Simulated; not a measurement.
# Tl2Sm2, PBE: a self-consistent calculation at fixed positions

Program: an electronic-structure code (development build), plane waves with its own PAW datasets. The cell matches entry 1527289 of the Crystallography Open Database, at 0.964 times its volume per atom.

## Input

Lengths are in Å, energies in eV and positions fractional. Keys for the starting density, mixing and convergence are left out.

```yaml
crystal:
  lattice:
    - [7.56810798, 0.0, 0.0]
    - [0.0, 3.78405399, 0.0]
    - [0.0, 0.0, 3.78405399]
  atoms:
    - { symbol: Tl, position: [0.25, 0.5, 0.5] }
    - { symbol: Tl, position: [0.75, 0.5, 0.5] }
    - { symbol: Sm, position: [0.0, 0.0, 0.0] }
    - { symbol: Sm, position: [0.5, 0.0, 0.0] }
kpoints:
  mp_grid: { grid: [3, 5, 5], shift: [0.5, 0.0, 0.0] }
magnetization:
  spin_polarized: true
scf:
  occupations: { method: fermi_dirac, width: 0.0418 }
hamiltonian:
  pseudopotentials: { kind: paw }
  xc: pbe
basis:
  ecutwfc: 420
```

## Result

- Free energy: -39378.7023 eV per cell, -9844.6756 eV per atom (its zero depends on the PAW datasets)
- Energy extrapolated to zero smearing: -39378.6454 eV per cell
- Valence electrons: 58
- k-points at the start of the run: 38 (the crystal's symmetry wasn't imposed)
- Spin: collinear
- Total spin moment of the cell: about 0.0 μB

Electrons near each atom are the smooth valence density's integral over a sphere (radii in Å: Tl 1.40, Sm 1.40). The spheres may overlap, only waves up to 11 Å⁻¹ are summed, and the values aren't ionic charges. The spin moments are the program's own, from other spheres that don't overlap.

| Atom | Electrons | Spin moment, μB |
|---|---|---|
| Tl 1 | 11.44 | 0.00 |
| Tl 2 | 11.44 | 0.00 |
| Sm 3 | 13.79 | -5.72 |
| Sm 4 | 13.79 | 5.72 |

Long-wave Fourier components of the smooth valence density, as its integral over the cell times exp(-iG·r), in electrons:

| h k l | d, Å | Re | Im |
|---|---|---|---|
| 0 0 1 | 3.784 | 3.93 | 0.00 |
| 0 1 0 | 3.784 | 3.93 | 0.00 |
| 2 0 0 | 3.784 | 3.96 | 0.00 |
| 0 1 1 | 2.676 | 27.5 | 0.00 |
| 0 1 -1 | 2.676 | 27.5 | 0.00 |
| 2 0 1 | 2.676 | 27.5 | 0.00 |
| 2 0 -1 | 2.676 | 27.5 | 0.00 |
| 2 1 0 | 2.676 | 27.5 | 0.00 |
| 2 -1 0 | 2.676 | 27.5 | 0.00 |
| 2 1 1 | 2.185 | 3.37 | 0.00 |
| 2 1 -1 | 2.185 | 3.37 | 0.00 |
| 2 -1 1 | 2.185 | 3.37 | 0.00 |
| 2 -1 -1 | 2.185 | 3.37 | 0.00 |
| 0 0 2 | 1.892 | 16.1 | 0.00 |

This state isn't known to be the ground state. An open f shell has many self-consistent states, and a run often ends in a higher one.
